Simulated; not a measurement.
# Rb2Er2Cd2F6, r2SCAN: a self-consistent calculation at fixed positions

Program: an electronic-structure code (development build), plane waves with its own PAW datasets. The cell is a known structure type with other elements put in, at an estimated volume. It was generated, and needn't be a real material.

## Input

Lengths are in Å, energies in eV and positions fractional. Keys for the starting density, mixing and convergence are left out.

```yaml
crystal:
  lattice:
    - [3.804578, 0.0, 0.0]
    - [1.902289, -7.166353, 0.0]
    - [0.0, 0.0, -9.979697]
  atoms:
    - { symbol: Rb, position: [0.25203, 0.49594, 0.75] }
    - { symbol: Rb, position: [0.74797, 0.50406, 0.25] }
    - { symbol: Er, position: [0.0, 0.0, 0.5] }
    - { symbol: Er, position: [0.0, 0.0, 0.0] }
    - { symbol: Cd, position: [0.45912, 0.08176, 0.25] }
    - { symbol: Cd, position: [0.54088, 0.91824, 0.75] }
    - { symbol: F, position: [0.06366, 0.87268, 0.25] }
    - { symbol: F, position: [0.93634, 0.12732, 0.75] }
    - { symbol: F, position: [0.377, 0.246, 0.45543] }
    - { symbol: F, position: [0.623, 0.754, 0.95543] }
    - { symbol: F, position: [0.623, 0.754, 0.54457] }
    - { symbol: F, position: [0.377, 0.246, 0.04457] }
kpoints:
  mp_grid: { grid: [5, 3, 2], shift: [0.5, 0.0, 0.0] }
magnetization:
  spin_polarized: false
scf:
  occupations: { method: fermi_dirac }
  lower_state_search: standard
hamiltonian:
  pseudopotentials: { kind: paw }
  xc: r2scan
basis:
  ecutwfc: 500
```

## Result

- Free energy: -52154.7470 eV per cell, -4346.2289 eV per atom (its zero depends on the PAW datasets)
- Energy extrapolated to zero smearing: -52154.3583 eV per cell
- Valence electrons: 144
- k-points at the start of the run: 16
- Spin: not polarised

Electrons near each atom are the smooth valence density's integral over a sphere (radii in Å: Rb 1.40, Er 1.40, Cd 1.40, F 0.96). The spheres may overlap, only waves up to 11 Å⁻¹ are summed, and the values aren't ionic charges.

| Atom | Electrons |
|---|---|
| Rb 1 | 7.44 |
| Rb 2 | 7.44 |
| Er 3 | 19.90 |
| Er 4 | 19.90 |
| Cd 5 | 18.83 |
| Cd 6 | 18.83 |
| F 7 | 6.70 |
| F 8 | 6.70 |
| F 9 | 6.69 |
| F 10 | 6.69 |
| F 11 | 6.69 |
| F 12 | 6.69 |

Long-wave Fourier components of the smooth valence density, as its integral over the cell times exp(-iG·r), in electrons:

| h k l | d, Å | Re | Im |
|---|---|---|---|
| 0 1 0 | 7.166 | 67.3 | 0.00 |
| 0 1 1 | 5.821 | -15.0 | 0.00 |
| 0 1 -1 | 5.821 | 15.0 | 0.00 |
| 0 0 2 | 4.990 | -1.36 | 0.00 |
| 0 1 2 | 4.095 | 9.46 | 0.00 |
| 0 1 -2 | 4.095 | 9.46 | 0.00 |
| 1 0 0 | 3.677 | -3.11 | 0.00 |
| 1 1 0 | 3.677 | -3.11 | 0.00 |
| 0 2 0 | 3.583 | 33.4 | 0.00 |
| 1 0 1 | 3.450 | -6.78 | 0.00 |
| 1 0 -1 | 3.450 | 6.78 | 0.00 |
| 1 1 1 | 3.450 | 6.78 | 0.00 |
| 1 1 -1 | 3.450 | -6.78 | 0.00 |
| 0 2 1 | 3.372 | -14.0 | 0.00 |

This state isn't known to be the ground state.
